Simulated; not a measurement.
# Se2DyRb, r2SCAN with spin-orbit coupling: a self-consistent calculation at fixed positions

Program: an electronic-structure code (development build), plane waves with its own PAW datasets. The cell is a known structure type with other elements put in, then strained and with its atoms displaced. It was generated, and needn't be a real material.

## Input

Lengths are in Å, energies in eV and positions fractional. Keys for the starting density, mixing and convergence are left out.

```yaml
crystal:
  lattice:
    - [2.098221, 3.59548, -0.001666]
    - [-2.156554, 3.629159, -0.015979]
    - [0.046164, -2.42723, 7.956074]
  atoms:
    - { symbol: Se, position: [0.224188, 0.238398, 0.696794] }
    - { symbol: Se, position: [0.756385, 0.77242, 0.32998] }
    - { symbol: Dy, position: [0.528982, 0.435444, 0.495335], spin: 5, spin_axis: [0.50402, 0.86369, -0.0004] }
    - { symbol: Rb, position: [0.017065, 0.994714, 0.003626] }
kpoints:
  mp_grid: { grid: [5, 5, 3], shift: [0.0, 0.0, 0.5] }
magnetization:
  noncollinear: true
  spin_orbit: true
scf:
  occupations: { method: fermi_dirac }
hamiltonian:
  pseudopotentials: { kind: paw_fr }
  xc: r2scan
basis:
  ecutwfc: 500
```

## Result

- Free energy: -24829.0920 eV per cell, -6207.2730 eV per atom (its zero depends on the PAW datasets)
- Energy extrapolated to zero smearing: -24829.0886 eV per cell
- Valence electrons: 61
- k-points at the start of the run: 75
- Spin: spinor wavefunctions
- Total spin moment of the cell: about (2.5, 4.3, 0.0) μB

Electrons near each atom are the smooth valence density's integral over a sphere (radii in Å: Se 1.40, Dy 1.40, Rb 1.40). The spheres may overlap, only waves up to 11 Å⁻¹ are summed, and the values aren't ionic charges. The spin moments are the program's own, under a smooth weight round each atom that overlaps its neighbours', so an atom can show some of a neighbour's spin and they needn't add up to the total.

| Atom | Electrons | Spin moment (x, y, z), μB |
|---|---|---|
| Se 1 | 15.16 | 0.01, 0.01, 0.00 |
| Se 2 | 15.26 | 0.01, 0.01, 0.00 |
| Dy 3 | 17.75 | 2.38, 4.09, 0.00 |
| Rb 4 | 7.46 | 0.00, 0.00, 0.00 |

Long-wave Fourier components of the smooth valence density, as its integral over the cell times exp(-iG·r), in electrons:

| h k l | d, Å | Re | Im |
|---|---|---|---|
| 0 0 1 | 7.950 | -22.8 | 0.37 |
| 0 0 2 | 3.975 | 3.26 | 3.49 |
| 0 1 0 | 3.644 | -5.14 | -5.48 |
| 1 0 0 | 3.601 | -6.21 | 2.16 |
| 1 1 -1 | 3.574 | -3.53 | -2.40 |
| 0 1 -1 | 3.535 | -5.12 | 4.26 |
| 1 0 -1 | 3.479 | -4.18 | -6.62 |
| 1 1 0 | 3.452 | -5.14 | 2.04 |
| 0 1 1 | 3.127 | 35.4 | 3.14 |
| 1 0 1 | 3.112 | 36.5 | -2.97 |
| 1 1 -2 | 3.096 | 34.7 | 5.50 |
| 0 1 -2 | 2.931 | 6.72 | -1.99 |
| 1 0 -2 | 2.889 | 6.08 | 5.95 |
| 1 1 1 | 2.873 | 4.63 | -4.15 |

A later search on this cell and these settings reached a state 1.7 meV per atom lower, so the state above isn't the ground state. An open f shell has many self-consistent states, and a run often ends in a higher one.
